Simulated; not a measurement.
# Hg4Pb2P4, a composed functional: a self-consistent calculation at fixed positions

Program: an electronic-structure code (development build), plane waves with its own PAW datasets. The cell is a known structure type with other elements put in, then strained and with its atoms displaced. It was generated, and needn't be a real material.

## Input

Lengths are in Å, energies in eV and positions fractional. Keys for the starting density, mixing and convergence are left out.

```yaml
crystal:
  lattice:
    - [3.42523, 0.025096, 0.021722]
    - [1.668526, -5.890691, -0.01383]
    - [-0.075297, -0.048718, -12.124816]
  atoms:
    - { symbol: Hg, position: [0.197516, 0.542622, 0.732298] }
    - { symbol: Hg, position: [0.821311, 0.398462, 0.275305] }
    - { symbol: Hg, position: [0.054678, 0.954345, 0.001348] }
    - { symbol: Hg, position: [0.047055, 0.995087, 0.514573] }
    - { symbol: Pb, position: [0.415582, 0.060558, 0.776341] }
    - { symbol: Pb, position: [0.558613, 0.931868, 0.24189] }
    - { symbol: P, position: [0.225462, 0.590963, 0.945282] }
    - { symbol: P, position: [0.77652, 0.40157, 0.449055] }
    - { symbol: P, position: [0.799871, 0.380459, 0.063114] }
    - { symbol: P, position: [0.240853, 0.564613, 0.559401] }
kpoints:
  mp_grid: { grid: [5, 3, 2], shift: [0.0, 0.0, 0.0] }
magnetization:
  spin_polarized: false
scf:
  occupations: { method: fermi_dirac }
  lower_state_search: "off"
hamiltonian:
  pseudopotentials: { kind: paw }
  xc: { exchange: r2scan, correlation: pbe }
basis:
  ecutwfc: 500
```

## Result

- Free energy: -82173.8290 eV per cell, -8217.3829 eV per atom (its zero depends on the PAW datasets)
- Energy extrapolated to zero smearing: -82173.7612 eV per cell
- Valence electrons: 128
- k-points at the start of the run: 16
- Spin: not polarised

Electrons near each atom are the smooth valence density's integral over a sphere (radii in Å: Hg 1.40, Pb 1.40, P 1.39). The spheres may overlap, only waves up to 11 Å⁻¹ are summed, and the values aren't ionic charges.

| Atom | Electrons |
|---|---|
| Hg 1 | 18.87 |
| Hg 2 | 18.86 |
| Hg 3 | 18.73 |
| Hg 4 | 18.56 |
| Pb 5 | 11.94 |
| Pb 6 | 11.91 |
| P 7 | 4.57 |
| P 8 | 5.01 |
| P 9 | 4.30 |
| P 10 | 5.00 |

Long-wave Fourier components of the smooth valence density, as its integral over the cell times exp(-iG·r), in electrons:

| h k l | d, Å | Re | Im |
|---|---|---|---|
| 0 0 1 | 12.124 | -2.30 | 1.57 |
| 0 0 2 | 6.062 | -10.0 | 0.10 |
| 0 1 0 | 5.903 | 12.1 | -1.03 |
| 0 1 1 | 5.324 | -2.42 | 3.56 |
| 0 1 -1 | 5.290 | 14.6 | 6.70 |
| 0 1 2 | 4.246 | 36.6 | 7.09 |
| 0 1 -2 | 4.212 | 26.7 | 9.57 |
| 0 0 3 | 4.041 | 6.14 | 3.95 |
| 0 1 3 | 3.347 | -13.5 | 8.50 |
| 0 1 -3 | 3.322 | -14.1 | -4.04 |
| 1 0 0 | 3.302 | 22.5 | -10.3 |
| 1 1 0 | 3.276 | 15.1 | -5.65 |
| 1 0 -1 | 3.198 | -36.4 | -1.83 |
| 1 0 1 | 3.175 | 31.0 | -1.64 |

This state isn't known to be the ground state.
